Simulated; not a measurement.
# Ca4H8, a composed functional: a self-consistent calculation at fixed positions

Program: an electronic-structure code (development build), plane waves with its own PAW datasets. The cell is strained, with displaced atoms. It was generated, and needn't be a real material. It carries a charge of +2 e.

## Input

Lengths are in Å, energies in eV and positions fractional. Keys for the starting density, mixing and convergence are left out.

```yaml
crystal:
  lattice:
    - [6.145277, -0.007452, -0.048373]
    - [-0.004496, 3.719345, -0.023812]
    - [-0.055375, -0.045174, 7.054114]
  atoms:
    - { symbol: Ca, position: [0.249869, 0.248237, 0.39443] }
    - { symbol: Ca, position: [0.249372, 0.755779, 0.898647] }
    - { symbol: Ca, position: [0.741157, 0.249047, 0.13266] }
    - { symbol: Ca, position: [0.741402, 0.745113, 0.608575] }
    - { symbol: H, position: [0.147738, 0.240167, 0.07429] }
    - { symbol: H, position: [0.376683, 0.746168, 0.571828] }
    - { symbol: H, position: [0.648953, 0.210553, 0.44627] }
    - { symbol: H, position: [0.863048, 0.747354, 0.924729] }
    - { symbol: H, position: [0.027934, 0.229745, 0.667962] }
    - { symbol: H, position: [0.461022, 0.758105, 0.165748] }
    - { symbol: H, position: [0.5284, 0.247207, 0.82476] }
    - { symbol: H, position: [0.979728, 0.763914, 0.332933] }
kpoints:
  mp_grid: { grid: [3, 5, 3], shift: [0.5, 0.5, 0.0] }
magnetization:
  spin_polarized: false
scf:
  occupations: { method: fermi_dirac }
  lower_state_search: "off"
hamiltonian:
  pseudopotentials: { kind: paw }
  xc: { exchange: { b88: 0.25, rpw86: 0.75 }, correlation: lda }
total_charge: 2
basis:
  ecutwfc: 420
```

## Result

- Free energy: -7561.1159 eV per cell, -630.0930 eV per atom (its zero depends on the PAW datasets)
- Energy extrapolated to zero smearing: -7561.0192 eV per cell
- Valence electrons: 46
- k-points at the start of the run: 23
- Spin: not polarised

Electrons near each atom are the smooth valence density's integral over a sphere (radii in Å: Ca 1.40, H 0.66). The spheres may overlap, only waves up to 11 Å⁻¹ are summed, and the values aren't ionic charges.

| Atom | Electrons |
|---|---|
| Ca 1 | 8.27 |
| Ca 2 | 8.28 |
| Ca 3 | 8.24 |
| Ca 4 | 8.31 |
| H 5 | 0.64 |
| H 6 | 0.64 |
| H 7 | 0.67 |
| H 8 | 0.62 |
| H 9 | 0.60 |
| H 10 | 0.63 |
| H 11 | 0.59 |
| H 12 | 0.61 |

Long-wave Fourier components of the smooth valence density, as the integral over the cell of the density times exp(-iG·r), in electrons:

| h k l | d, Å | Re | Im |
|---|---|---|---|
| 0 0 1 | 7.053 | -0.88 | -0.99 |
| 1 0 0 | 6.145 | -0.91 | -0.08 |
| 1 0 -1 | 4.670 | 0.08 | -1.06 |
| 1 0 1 | 4.597 | 0.89 | -1.16 |
| 0 1 0 | 3.719 | 0.66 | 0.05 |
| 0 0 2 | 3.526 | 4.60 | -0.50 |
| 0 1 -1 | 3.307 | 14.2 | 1.11 |
| 0 1 1 | 3.272 | -13.9 | 0.76 |
| 1 -1 0 | 3.185 | -0.02 | -0.27 |
| 1 1 0 | 3.178 | 0.11 | -0.35 |
| 1 0 -2 | 3.080 | -20.1 | -3.18 |
| 2 0 0 | 3.072 | -20.5 | -1.23 |
| 1 0 2 | 3.038 | 19.6 | -1.33 |
| 1 1 -1 | 2.918 | 14.2 | 1.12 |

This state isn't known to be the ground state.
